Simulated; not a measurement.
# S10La5Rb5, a composed functional: a self-consistent calculation at fixed positions

Program: an electronic-structure code (development build), plane waves with its own PAW datasets. The cell is a slab in vacuum. It was generated, and needn't be a real material.

## Input

Lengths are in Å, energies in eV and positions fractional. Keys for the starting density, mixing and convergence are left out.

```yaml
crystal:
  lattice:
    - [7.260294, 0.0, 0.0]
    - [1.246682, -8.13172, 0.0]
    - [0.0, 0.0, 21.044023]
  atoms:
    - { symbol: S, position: [0.309694, 0.711831, 0.011472] }
    - { symbol: S, position: [0.782405, 0.771653, 0.106175] }
    - { symbol: S, position: [0.255143, 0.879196, 0.190756] }
    - { symbol: S, position: [0.768839, 0.878251, 0.302892] }
    - { symbol: S, position: [0.276652, 0.959966, 0.39753] }
    - { symbol: S, position: [0.035828, 0.306159, 0.028527] }
    - { symbol: S, position: [0.513031, 0.401303, 0.151442] }
    - { symbol: S, position: [0.024092, 0.496888, 0.247095] }
    - { symbol: S, position: [0.541786, 0.533854, 0.350098] }
    - { symbol: S, position: [0.999619, 0.601297, 0.447596] }
    - { symbol: La, position: [0.663109, 0.510727, 0.036417] }
    - { symbol: La, position: [0.154173, 0.605842, 0.131807] }
    - { symbol: La, position: [0.654929, 0.644404, 0.225355] }
    - { symbol: La, position: [0.173349, 0.701857, 0.321964] }
    - { symbol: La, position: [0.622201, 0.798425, 0.409353] }
    - { symbol: Rb, position: [0.415553, 0.056775, 0.082611] }
    - { symbol: Rb, position: [0.920741, 0.109757, 0.173693] }
    - { symbol: Rb, position: [0.413104, 0.200777, 0.27001] }
    - { symbol: Rb, position: [0.898041, 0.271504, 0.358383] }
    - { symbol: Rb, position: [0.37418, 0.276804, 0.452718] }
kpoints:
  mp_grid: { grid: [3, 3, 1], shift: [0.0, 0.5, 0.0] }
magnetization:
  spin_polarized: false
scf:
  occupations: { method: fermi_dirac }
  lower_state_search: "off"
hamiltonian:
  pseudopotentials: { kind: paw }
  xc: { exchange: r2scan, correlation: pbe }
basis:
  ecutwfc: 500
```

## Result

- Free energy: -56802.6743 eV per cell, -2840.1337 eV per atom (its zero depends on the PAW datasets)
- Energy extrapolated to zero smearing: -56802.6546 eV per cell
- Valence electrons: 160
- k-points at the start of the run: 5
- Spin: not polarised

Electrons near each atom are the smooth valence density's integral over a sphere (radii in Å: S 1.32, La 1.40, Rb 1.40). The spheres may overlap, only waves up to 11 Å⁻¹ are summed, and the values aren't ionic charges.

| Atom | Electrons |
|---|---|
| S 1 | 5.25 |
| S 2 | 5.38 |
| S 3 | 5.39 |
| S 4 | 5.47 |
| S 5 | 5.42 |
| S 6 | 5.18 |
| S 7 | 5.43 |
| S 8 | 5.51 |
| S 9 | 5.48 |
| S 10 | 5.23 |
| La 11 | 8.10 |
| La 12 | 8.13 |
| La 13 | 8.15 |
| La 14 | 8.14 |
| La 15 | 8.27 |
| Rb 16 | 7.49 |
| Rb 17 | 7.50 |
| Rb 18 | 7.49 |
| Rb 19 | 7.49 |
| Rb 20 | 7.48 |

Long-wave Fourier components of the smooth valence density, as the integral over the cell of the density times exp(-iG·r), in electrons:

| h k l | d, Å | Re | Im |
|---|---|---|---|
| 0 0 1 | 21.044 | 8.96 | -104 |
| 0 0 2 | 10.522 | -6.16 | 0.56 |
| 0 1 0 | 8.132 | -17.8 | 16.8 |
| 0 1 1 | 7.585 | 6.01 | 8.42 |
| 0 1 -1 | 7.585 | -19.3 | -7.36 |
| 1 0 0 | 7.176 | -7.46 | -5.07 |
| 0 0 3 | 7.015 | 9.12 | -29.8 |
| 1 0 1 | 6.792 | -0.11 | 3.29 |
| 1 0 -1 | 6.792 | 1.06 | -2.13 |
| 0 1 2 | 6.434 | -6.84 | -2.10 |
| 0 1 -2 | 6.434 | -2.31 | -6.41 |
| 1 0 2 | 5.929 | -5.70 | -6.48 |
| 1 0 -2 | 5.929 | -4.92 | -2.67 |
| 1 1 0 | 5.838 | -7.74 | -7.66 |

This state isn't known to be the ground state.
